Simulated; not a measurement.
# HgAg2Pb4, r2SCAN: a self-consistent calculation at fixed positions

Program: an electronic-structure code (development build), plane waves with its own PAW datasets. The cell is a known structure type with other elements put in, at an estimated volume, with no exact symmetry. It was generated, and needn't be a real material.

## Input

Lengths are in Å, energies in eV and positions fractional. Keys for the starting density, mixing and convergence are left out.

```yaml
crystal:
  lattice:
    - [5.88131119, -0.01609801, -0.05248351]
    - [-0.01609801, 5.80107596, 0.07605868]
    - [-0.05248351, 0.07605868, 5.88345321]
  atoms:
    - { symbol: Hg, position: [0.981006, 0.978101, 0.979238] }
    - { symbol: Ag, position: [0.947254, 0.489065, 0.524705] }
    - { symbol: Ag, position: [0.48463, 0.983733, 0.511457] }
    - { symbol: Pb, position: [0.248909, 0.293381, 0.234353] }
    - { symbol: Pb, position: [0.248435, 0.743228, 0.760521] }
    - { symbol: Pb, position: [0.751713, 0.759011, 0.217693] }
    - { symbol: Pb, position: [0.730887, 0.258096, 0.754322] }
kpoints:
  mp_grid: { grid: [3, 3, 3], shift: [0.5, 0.0, 0.0] }
magnetization:
  spin_polarized: false
scf:
  occupations: { method: fermi_dirac, width: 0.0139 }
  lower_state_search: "off"
hamiltonian:
  pseudopotentials: { kind: paw }
  xc: r2scan
basis:
  ecutwfc: 500
```

## Result

- Free energy: -76711.4876 eV per cell, -10958.7839 eV per atom (its zero depends on the PAW datasets)
- Energy extrapolated to zero smearing: -76711.4864 eV per cell
- Valence electrons: 114
- k-points at the start of the run: 14
- Spin: not polarised

Electrons near each atom are the smooth valence density's integral over a sphere (radii in Å: Hg 1.40, Ag 1.40, Pb 1.40). The spheres may overlap, only waves up to 11 Å⁻¹ are summed, and the values aren't ionic charges.

| Atom | Electrons |
|---|---|
| Hg 1 | 19.17 |
| Ag 2 | 18.49 |
| Ag 3 | 18.34 |
| Pb 4 | 12.00 |
| Pb 5 | 12.26 |
| Pb 6 | 12.31 |
| Pb 7 | 12.38 |

Long-wave Fourier components of the smooth valence density, as its integral over the cell times exp(-iG·r), in electrons:

| h k l | d, Å | Re | Im |
|---|---|---|---|
| 0 0 1 | 5.881 | -11.7 | 6.39 |
| 1 0 0 | 5.880 | 15.4 | 5.86 |
| 0 1 0 | 5.800 | 13.6 | 3.35 |
| 1 0 -1 | 4.196 | 17.2 | -2.85 |
| 0 1 1 | 4.184 | 14.9 | 4.92 |
| 1 -1 0 | 4.140 | -14.7 | -2.32 |
| 1 0 1 | 4.122 | 15.1 | 0.90 |
| 1 1 0 | 4.119 | -13.6 | -0.60 |
| 0 1 -1 | 4.077 | 14.8 | 1.11 |
| 1 -1 -1 | 3.436 | 37.8 | 37.9 |
| 1 1 1 | 3.383 | 39.5 | 43.4 |
| 1 1 -1 | 3.364 | 34.7 | -19.6 |
| 1 -1 1 | 3.337 | 45.8 | -30.1 |
| 0 0 2 | 2.941 | 7.49 | -5.41 |

This state isn't known to be the ground state.
